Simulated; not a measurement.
# O8Ag2La2Ti2, r2SCAN: a self-consistent calculation at fixed positions

Program: an electronic-structure code (development build), plane waves with its own PAW datasets. The cell is strained, with displaced atoms. It was generated, and needn't be a real material.

## Input

Lengths are in Å, energies in eV and positions fractional. Keys for the starting density, mixing and convergence are left out.

```yaml
crystal:
  lattice:
    - [3.783328, 0.072051, -0.028086]
    - [0.072051, 3.837605, -0.029097]
    - [-0.099504, -0.103083, 14.145411]
  atoms:
    - { symbol: O, position: [0.982242, 0.020537, 0.255106] }
    - { symbol: O, position: [0.481025, 0.529464, 0.240027] }
    - { symbol: O, position: [0.503228, 0.487901, 0.756477] }
    - { symbol: O, position: [0.032029, 0.964746, 0.763908] }
    - { symbol: Ag, position: [0.021713, 0.44227, 0.580177] }
    - { symbol: Ag, position: [0.449734, 0.005542, 0.419408] }
    - { symbol: La, position: [0.962841, 0.482076, 0.901473] }
    - { symbol: La, position: [0.505256, 0.933837, 0.082525] }
    - { symbol: Ti, position: [0.004441, 0.514098, 0.267182] }
    - { symbol: Ti, position: [0.505351, 0.016223, 0.72989] }
    - { symbol: O, position: [0.021196, 0.56648, 0.077884] }
    - { symbol: O, position: [0.500941, 0.0777, 0.919093] }
    - { symbol: O, position: [0.993501, 0.538733, 0.397719] }
    - { symbol: O, position: [0.501736, 0.97288, 0.608225] }
kpoints:
  mp_grid: { grid: [5, 5, 2], shift: [0.0, 0.5, 0.0] }
magnetization:
  spin_polarized: false
scf:
  occupations: { method: fermi_dirac }
  lower_state_search: "off"
hamiltonian:
  pseudopotentials: { kind: paw }
  xc: r2scan
basis:
  ecutwfc: 500
```

## Result

- Free energy: -37309.2908 eV per cell, -2664.9493 eV per atom (its zero depends on the PAW datasets)
- Energy extrapolated to zero smearing: -37309.2703 eV per cell
- Valence electrons: 132
- k-points at the start of the run: 26
- Spin: not polarised

Electrons near each atom are the smooth valence density's integral over a sphere (radii in Å: O 0.95, Ag 1.40, La 1.40, Ti 1.40). The spheres may overlap, only waves up to 11 Å⁻¹ are summed, and the values aren't ionic charges.

| Atom | Electrons |
|---|---|
| O 1 | 5.72 |
| O 2 | 5.74 |
| O 3 | 5.75 |
| O 4 | 5.74 |
| Ag 5 | 17.73 |
| Ag 6 | 17.73 |
| La 7 | 8.16 |
| La 8 | 8.21 |
| Ti 9 | 12.05 |
| Ti 10 | 12.34 |
| O 11 | 5.68 |
| O 12 | 5.68 |
| O 13 | 5.59 |
| O 14 | 5.66 |

Long-wave Fourier components of the smooth valence density, as the integral over the cell of the density times exp(-iG·r), in electrons:

| h k l | d, Å | Re | Im |
|---|---|---|---|
| 0 0 1 | 14.143 | -15.9 | 1.05 |
| 0 0 2 | 7.072 | -8.80 | 1.60 |
| 0 0 3 | 4.714 | 5.37 | -0.24 |
| 0 1 0 | 3.835 | 0.39 | -1.40 |
| 1 0 0 | 3.781 | 0.26 | -6.33 |
| 0 1 -1 | 3.715 | -8.52 | -2.86 |
| 0 1 1 | 3.688 | 5.71 | 12.1 |
| 1 0 -1 | 3.666 | 0.60 | 14.0 |
| 1 0 1 | 3.640 | -2.84 | -2.44 |
| 0 0 4 | 3.536 | 2.29 | -2.24 |
| 0 1 -2 | 3.392 | -0.79 | -12.5 |
| 1 0 -2 | 3.354 | -0.57 | 5.57 |
| 0 1 2 | 3.351 | 2.13 | 7.61 |
| 1 0 2 | 3.315 | 0.58 | -9.99 |

This state isn't known to be the ground state.
